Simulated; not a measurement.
# Bi4S4Br4, a composed functional: a self-consistent calculation at fixed positions

Program: an electronic-structure code (development build), plane waves with its own PAW datasets. The cell is strained, with displaced atoms. It was generated, and needn't be a real material.

## Input

Lengths are in Å, energies in eV and positions fractional. Keys for the starting density, mixing and convergence are left out.

```yaml
crystal:
  lattice:
    - [7.651333, -0.028511, -0.008427]
    - [-0.034483, 9.465219, -0.114597]
    - [-0.004214, -0.047375, 3.909804]
  atoms:
    - { symbol: Bi, position: [0.141252, 0.133271, 0.26054] }
    - { symbol: Bi, position: [0.877431, 0.865773, 0.709506] }
    - { symbol: Bi, position: [0.644758, 0.37805, 0.254271] }
    - { symbol: Bi, position: [0.361159, 0.639419, 0.750625] }
    - { symbol: S, position: [0.774487, 0.053657, 0.252243] }
    - { symbol: S, position: [0.202192, 0.971706, 0.714579] }
    - { symbol: S, position: [0.284113, 0.472498, 0.255016] }
    - { symbol: S, position: [0.716499, 0.553286, 0.725259] }
    - { symbol: Br, position: [0.458588, 0.81684, 0.294747] }
    - { symbol: Br, position: [0.524524, 0.184428, 0.699017] }
    - { symbol: Br, position: [0.984572, 0.667957, 0.236] }
    - { symbol: Br, position: [0.000632, 0.310162, 0.744107] }
kpoints:
  mp_grid: { grid: [3, 2, 5], shift: [0.0, 0.0, 0.0] }
magnetization:
  spin_polarized: false
scf:
  occupations: { method: fermi_dirac }
  lower_state_search: "off"
hamiltonian:
  pseudopotentials: { kind: paw }
  xc:
    exchange: { pbe: { weight: 1.0, kappa: 0.617, mu: 0.2437 } }
    correlation: lda
basis:
  ecutwfc: 420
```

## Result

- Free energy: -65112.2693 eV per cell, -5426.0224 eV per atom (its zero depends on the PAW datasets)
- Energy extrapolated to zero smearing: -65112.2689 eV per cell
- Valence electrons: 112
- k-points at the start of the run: 16
- Spin: not polarised

Electrons near each atom are the smooth valence density's integral over a sphere (radii in Å: Bi 1.40, S 1.32, Br 1.40). The spheres may overlap, only waves up to 11 Å⁻¹ are summed, and the values aren't ionic charges.

| Atom | Electrons |
|---|---|
| Bi 1 | 12.82 |
| Bi 2 | 12.72 |
| Bi 3 | 12.75 |
| Bi 4 | 12.83 |
| S 5 | 5.29 |
| S 6 | 5.51 |
| S 7 | 5.41 |
| S 8 | 5.41 |
| Br 9 | 6.28 |
| Br 10 | 6.20 |
| Br 11 | 6.20 |
| Br 12 | 6.21 |

Long-wave Fourier components of the smooth valence density, as its integral over the cell times exp(-iG·r), in electrons:

| h k l | d, Å | Re | Im |
|---|---|---|---|
| 0 1 0 | 9.463 | -0.73 | 0.67 |
| 1 0 0 | 7.651 | 1.60 | -0.62 |
| 1 -1 0 | 5.971 | 14.3 | -1.50 |
| 1 1 0 | 5.928 | 18.5 | -2.34 |
| 0 2 0 | 4.731 | -1.79 | -3.07 |
| 1 -2 0 | 4.038 | 21.1 | 0.19 |
| 1 2 0 | 4.011 | -21.3 | 1.34 |
| 0 0 1 | 3.909 | -7.18 | -0.45 |
| 2 0 0 | 3.826 | -3.43 | 1.01 |
| 0 1 -1 | 3.644 | 14.0 | -2.02 |
| 0 1 1 | 3.582 | -19.9 | 0.37 |
| 2 -1 0 | 3.556 | 30.0 | -1.75 |
| 2 1 0 | 3.538 | -27.2 | 1.10 |
| 1 0 -1 | 3.484 | 0.54 | -1.79 |

This state isn't known to be the ground state.
